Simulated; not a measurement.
# B3Ir, HSE06: a self-consistent calculation at fixed positions

Program: an electronic-structure code (development build), plane waves with its own PAW datasets. The cell is a known structure type with other elements put in, at an estimated volume. It was generated, and needn't be a real material.

## Input

Lengths are in Å, energies in eV and positions fractional. Keys for the starting density, mixing and convergence are left out.

```yaml
crystal:
  lattice:
    - [3.251518, 0.0, 0.0]
    - [0.0, 3.251518, 0.0]
    - [0.0, 0.0, 3.251518]
  atoms:
    - { symbol: B, position: [0.0, 0.5, 0.5] }
    - { symbol: B, position: [0.5, 0.0, 0.5] }
    - { symbol: B, position: [0.5, 0.5, 0.0] }
    - { symbol: Ir, position: [0.0, 0.0, 0.0] }
kpoints:
  mp_grid: { grid: [4, 4, 4], shift: [0, 0, 0] }
magnetization:
  spin_polarized: false
scf:
  occupations: { method: fermi_dirac }
hamiltonian:
  pseudopotentials: { kind: paw }
  xc: hse06
basis:
  ecutwfc: 420
```

## Result

The hybrid ran on the mesh above. Its free energy and density were then corrected to a 6×6×6 mesh, by adding the change that a PBE run showed between the two meshes.

- Free energy: -12400.8305 eV per cell, -3100.2076 eV per atom (its zero depends on the PAW datasets)
- Valence electrons: 26
- k-points at the start of the run: 10
- Spin: not polarised

Electrons near each atom are the smooth valence density's integral over a sphere (radii in Å: B 1.15, Ir 1.40). The spheres may overlap, only waves up to 11 Å⁻¹ are summed, and the values aren't ionic charges.

| Atom | Electrons |
|---|---|
| B 1 | 2.82 |
| B 2 | 2.82 |
| B 3 | 2.82 |
| Ir 4 | 16.69 |

Long-wave Fourier components of the smooth valence density, as its integral over the cell times exp(-iG·r), in electrons:

| h k l | d, Å | Re | Im |
|---|---|---|---|
| 0 0 1 | 3.252 | 9.25 | 0.00 |
| 0 1 0 | 3.252 | 9.25 | 0.00 |
| 1 0 0 | 3.252 | 9.25 | 0.00 |
| 0 1 1 | 2.299 | 6.48 | 0.00 |
| 0 1 -1 | 2.299 | 6.48 | 0.00 |
| 1 0 1 | 2.299 | 6.48 | 0.00 |
| 1 0 -1 | 2.299 | 6.48 | 0.00 |
| 1 1 0 | 2.299 | 6.48 | 0.00 |
| 1 -1 0 | 2.299 | 6.48 | 0.00 |
| 1 1 1 | 1.877 | 5.88 | 0.00 |
| 1 1 -1 | 1.877 | 5.88 | 0.00 |
| 1 -1 1 | 1.877 | 5.88 | 0.00 |
| 1 -1 -1 | 1.877 | 5.88 | 0.00 |
| 0 0 2 | 1.626 | 3.85 | 0.00 |

This state isn't known to be the ground state.
